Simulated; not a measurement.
# Ba4As4Zn2, PBE with spin-orbit coupling: a self-consistent calculation at fixed positions

Program: an electronic-structure code (development build), plane waves with its own PAW datasets. The cell is a known structure type with other elements put in, at an estimated volume. It was generated, and needn't be a real material.

## Input

Lengths are in Å, energies in eV and positions fractional. Keys for the starting density, mixing and convergence are left out.

```yaml
crystal:
  lattice:
    - [0.0, 0.0, 6.658427]
    - [6.760603, -3.440288, 3.329213]
    - [6.760603, 3.440288, -3.329213]
  atoms:
    - { symbol: Ba, position: [0.29777, 0.06494, 0.66048] }
    - { symbol: Ba, position: [0.70223, 0.93506, 0.33952] }
    - { symbol: Ba, position: [0.20223, 0.66048, 0.06494] }
    - { symbol: Ba, position: [0.79777, 0.33952, 0.93506] }
    - { symbol: As, position: [0.29336, 0.81765, 0.40437] }
    - { symbol: As, position: [0.70664, 0.18235, 0.59563] }
    - { symbol: As, position: [0.20664, 0.40437, 0.81765] }
    - { symbol: As, position: [0.79336, 0.59563, 0.18235] }
    - { symbol: Zn, position: [0.25, 0.5, 0.5] }
    - { symbol: Zn, position: [0.75, 0.5, 0.5] }
kpoints:
  mp_grid: { grid: [4, 3, 3], shift: [0.0, 0.5, 0.5] }
magnetization:
  noncollinear: true
  spin_orbit: true
scf:
  occupations: { method: fermi_dirac }
hamiltonian:
  pseudopotentials: { kind: paw_fr }
  xc: pbe
basis:
  ecutwfc: 420
```

## Result

- Free energy: -49890.1670 eV per cell, -4989.0167 eV per atom (its zero depends on the PAW datasets)
- Energy extrapolated to zero smearing: -49890.1621 eV per cell
- Valence electrons: 124
- k-points at the start of the run: 14
- Spin: spinor wavefunctions, with every site's spin moment under 0.01 μB

Electrons near each atom are the smooth valence density's integral over a sphere (radii in Å: Ba 1.40, As 1.40, Zn 1.40). The spheres may overlap, only waves up to 11 Å⁻¹ are summed, and the values aren't ionic charges.

| Atom | Electrons |
|---|---|
| Ba 1 | 7.38 |
| Ba 2 | 7.38 |
| Ba 3 | 7.38 |
| Ba 4 | 7.38 |
| As 5 | 14.06 |
| As 6 | 14.06 |
| As 7 | 14.06 |
| As 8 | 14.06 |
| Zn 9 | 11.26 |
| Zn 10 | 11.26 |

Long-wave Fourier components of the smooth valence density, as the integral over the cell of the density times exp(-iG·r), in electrons:

| h k l | d, Å | Re | Im |
|---|---|---|---|
| 0 1 1 | 6.761 | 27.1 | 0.00 |
| 0 0 1 | 6.132 | -27.2 | 0.00 |
| 0 1 0 | 6.132 | -27.2 | 0.00 |
| 1 1 1 | 3.906 | -25.6 | 0.00 |
| 1 0 -2 | 3.906 | -25.6 | 0.00 |
| 1 2 0 | 3.906 | 25.6 | 0.00 |
| 1 -1 -1 | 3.906 | 25.6 | 0.00 |
| 0 1 2 | 3.770 | -17.2 | 0.00 |
| 0 2 1 | 3.770 | -17.2 | 0.00 |
| 0 1 -1 | 3.440 | -33.9 | 0.00 |
| 0 2 2 | 3.380 | -39.0 | 0.00 |
| 2 1 -1 | 3.329 | 42.0 | 0.00 |
| 0 0 2 | 3.066 | 12.6 | 0.00 |
| 0 2 0 | 3.066 | 12.6 | 0.00 |

This state isn't known to be the ground state.
